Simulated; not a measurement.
# AsO3H3, a composed functional: a self-consistent calculation at fixed positions

Program: an electronic-structure code (development build), plane waves with its own PAW datasets. The system is an isolated atom, molecule or cluster in a periodic box.

## Input

Lengths are in Å, energies in eV and positions fractional. Keys for the starting density, mixing and convergence are left out.

```yaml
crystal:
  lattice:
    - [14.402957, 0.0, 0.0]
    - [0.0, 14.402957, 0.0]
    - [0.0, 0.0, 14.402957]
  atoms:
    - { symbol: As, position: [0.5, 0.5, 0.5] }
    - { symbol: O, position: [0.621137462, 0.5, 0.549765306] }
    - { symbol: H, position: [0.624251021, 0.5, 0.617097878] }
    - { symbol: O, position: [0.439431269, 0.604908119, 0.549765306] }
    - { symbol: H, position: [0.437874489, 0.607604541, 0.617097878] }
    - { symbol: O, position: [0.439431269, 0.395091881, 0.549765306] }
    - { symbol: H, position: [0.437874489, 0.392395459, 0.617097878] }
kpoints:
  mp_grid: { grid: [1, 1, 1], shift: [0, 0, 0] }
magnetization:
  spin_polarized: false
scf:
  occupations: { method: fermi_dirac }
hamiltonian:
  pseudopotentials: { kind: paw }
  xc:
    exchange: pbe
    correlation: pbe
    exx: { coeff: 0.148, omega: 0.25 }
basis:
  ecutwfc: 420
```

## Result

- Free energy: -6605.0230 eV per cell, -943.5747 eV per atom (its zero depends on the PAW datasets)
- Valence electrons: 36
- k-points at the start of the run: 1
- Spin: not polarised

Electrons near each atom are the smooth valence density's integral over a sphere (radii in Å: As 1.40, O 0.95, H 0.66). The spheres may overlap, only waves up to 11 Å⁻¹ are summed, and the values aren't ionic charges.

| Atom | Electrons |
|---|---|
| As 1 | 14.43 |
| O 2 | 5.81 |
| H 3 | 1.04 |
| O 4 | 5.81 |
| H 5 | 1.04 |
| O 6 | 5.81 |
| H 7 | 1.04 |

Long-wave Fourier components of the smooth valence density, as its integral over the cell times exp(-iG·r), in electrons:

| h k l | d, Å | Re | Im |
|---|---|---|---|
| 0 0 1 | 14.403 | -33.9 | 7.23 |
| 0 1 0 | 14.403 | -32.4 | 0.00 |
| 1 0 0 | 14.403 | -32.4 | -0.38 |
| 0 1 1 | 10.184 | 30.5 | -6.09 |
| 0 1 -1 | 10.184 | 30.5 | 6.09 |
| 1 0 1 | 10.184 | 30.7 | -5.75 |
| 1 0 -1 | 10.184 | 30.4 | 6.44 |
| 1 1 0 | 10.184 | 29.0 | -0.71 |
| 1 -1 0 | 10.184 | 29.0 | -0.71 |
| 1 1 1 | 8.316 | -27.3 | 5.73 |
| 1 1 -1 | 8.316 | -27.7 | -4.42 |
| 1 -1 1 | 8.316 | -27.3 | 5.73 |
| 1 -1 -1 | 8.316 | -27.7 | -4.42 |
| 0 0 2 | 7.202 | 28.3 | -12.6 |

This state isn't known to be the ground state.
